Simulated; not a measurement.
# H2Se4Y3, r2SCAN: a self-consistent calculation at fixed positions

Program: an electronic-structure code (development build), plane waves with its own PAW datasets. The cell is a stack of two films. It was generated, and needn't be a real material.

## Input

Lengths are in Å, energies in eV and positions fractional. Keys for the starting density, mixing and convergence are left out.

```yaml
crystal:
  lattice:
    - [4.068498, 0.052913, -0.030504]
    - [1.988425, -3.657283, -0.026618]
    - [-0.101409, 0.043629, 13.151031]
  atoms:
    - { symbol: H, position: [0.73705, 0.334215, 0.198196] }
    - { symbol: H, position: [0.098391, 0.639703, 0.077099] }
    - { symbol: Se, position: [0.438521, 0.989961, 0.136943] }
    - { symbol: Se, position: [0.286208, 0.922031, 0.34611] }
    - { symbol: Se, position: [0.547787, 0.275024, 0.598291] }
    - { symbol: Se, position: [0.910109, 0.553432, 0.824258] }
    - { symbol: "Y", position: [0.973769, 0.583747, 0.459211] }
    - { symbol: "Y", position: [0.246583, 0.963696, 0.687423] }
    - { symbol: "Y", position: [0.571439, 0.262675, 0.929079] }
kpoints:
  mp_grid: { grid: [5, 5, 2], shift: [0.0, 0.5, 0.5] }
magnetization:
  spin_polarized: false
scf:
  occupations: { method: fermi_dirac }
  lower_state_search: "off"
hamiltonian:
  pseudopotentials: { kind: paw }
  xc: r2scan
basis:
  ecutwfc: 500
```

## Result

- Free energy: -33530.4599 eV per cell, -3725.6067 eV per atom (its zero depends on the PAW datasets)
- Energy extrapolated to zero smearing: -33530.3946 eV per cell
- Valence electrons: 99
- k-points at the start of the run: 25
- Spin: not polarised

Electrons near each atom are the smooth valence density's integral over a sphere (radii in Å: H 0.66, Se 1.40, Y 1.40). The spheres may overlap, only waves up to 11 Å⁻¹ are summed, and the values aren't ionic charges.

| Atom | Electrons |
|---|---|
| H 1 | 0.44 |
| H 2 | 0.49 |
| Se 3 | 14.66 |
| Se 4 | 15.09 |
| Se 5 | 15.42 |
| Se 6 | 15.31 |
| Y 7 | 8.84 |
| Y 8 | 9.07 |
| Y 9 | 8.83 |

Long-wave Fourier components of the smooth valence density, as its integral over the cell times exp(-iG·r), in electrons:

| h k l | d, Å | Re | Im |
|---|---|---|---|
| 0 0 1 | 13.150 | -7.89 | 8.31 |
| 0 0 2 | 6.575 | -4.40 | 0.89 |
| 0 0 3 | 4.383 | -4.94 | -1.02 |
| 0 1 0 | 3.683 | 8.91 | -3.31 |
| 1 0 0 | 3.599 | -14.0 | -8.70 |
| 0 1 -1 | 3.553 | -10.5 | 21.8 |
| 0 1 1 | 3.540 | 10.4 | -21.7 |
| 1 1 0 | 3.523 | -14.6 | -6.75 |
| 1 0 -1 | 3.481 | 13.4 | -1.57 |
| 1 0 1 | 3.463 | -17.4 | 16.2 |
| 1 1 -1 | 3.417 | 2.74 | -2.94 |
| 1 1 1 | 3.389 | -23.6 | 0.41 |
| 0 0 4 | 3.287 | -30.5 | -6.23 |
| 0 1 -2 | 3.222 | 6.33 | 5.73 |

This state isn't known to be the ground state.
